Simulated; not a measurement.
# RuHfO2, LDA +U with spin-orbit coupling: a self-consistent calculation at fixed positions

Program: an electronic-structure code (development build), plane waves with its own PAW datasets. The cell is a known structure type with other elements put in, then strained and with its atoms displaced. It was generated, and needn't be a real material.

## Input

Lengths are in Å, energies in eV and positions fractional. Keys for the starting density, mixing and convergence are left out.

```yaml
crystal:
  lattice:
    - [1.467119, 2.548533, 0.011526]
    - [-1.481478, 2.556823, -0.001238]
    - [0.028034, -1.690964, 5.355369]
  atoms:
    - { symbol: Ru, position: [0.532525, 0.475305, 0.495149] }
    - { symbol: Hf, position: [0.992532, 0.007281, 0.992569] }
    - { symbol: O, position: [0.176578, 0.279005, 0.692177] }
    - { symbol: O, position: [0.719538, 0.761568, 0.301535] }
kpoints:
  mp_grid: { grid: [7, 7, 4], shift: [0.0, 0.5, 0.5] }
magnetization:
  noncollinear: true
  spin_orbit: true
scf:
  occupations: { method: fermi_dirac }
hamiltonian:
  pseudopotentials: { kind: paw_fr }
  xc: lda
  hubbard:
    projectors: all-electron-ortho-atomic
    sites: [{ species: Hf, l: d, u_eff: 4.39 }]
basis:
  ecutwfc: 420
```

## Result

- Free energy: -22358.3711 eV per cell, -5589.5928 eV per atom (its zero depends on the PAW datasets)
- Energy extrapolated to zero smearing: -22358.3445 eV per cell
- Valence electrons: 54
- k-points at the start of the run: 98
- Spin: spinor wavefunctions, with every site's spin moment under 0.01 μB

Electrons near each atom are the smooth valence density's integral over a sphere (radii in Å: Ru 1.40, Hf 1.40, O 0.95). The spheres may overlap, only waves up to 11 Å⁻¹ are summed, and the values aren't ionic charges.

| Atom | Electrons |
|---|---|
| Ru 1 | 16.43 |
| Hf 2 | 24.29 |
| O 3 | 5.90 |
| O 4 | 5.89 |

Eigenvalues of the Hubbard occupation matrices (spin and orbital together):

- Hf 2 5d: 0.16 0.16 0.18 0.18 0.34 0.34 0.37 0.37 0.43 0.43

Long-wave Fourier components of the smooth valence density, as its integral over the cell times exp(-iG·r), in electrons:

| h k l | d, Å | Re | Im |
|---|---|---|---|
| 0 0 1 | 5.359 | 5.39 | 0.57 |
| 0 0 2 | 2.679 | 18.6 | 1.81 |
| 0 1 0 | 2.526 | 6.71 | -1.90 |
| 1 1 -1 | 2.519 | 9.02 | 0.30 |
| 1 0 0 | 2.519 | 8.19 | 2.67 |
| 0 1 -1 | 2.443 | 15.7 | 0.65 |
| 1 1 0 | 2.436 | 15.2 | -1.87 |
| 1 0 -1 | 2.421 | 15.2 | -4.06 |
| 1 0 1 | 2.161 | 25.1 | 2.10 |
| 0 1 1 | 2.154 | 25.8 | 0.55 |
| 1 1 -2 | 2.151 | 24.9 | -1.05 |
| 0 1 -2 | 2.008 | 10.3 | -2.94 |
| 1 1 1 | 2.003 | 8.63 | 1.23 |
| 1 0 -2 | 1.987 | 9.45 | 1.87 |

This state isn't known to be the ground state.
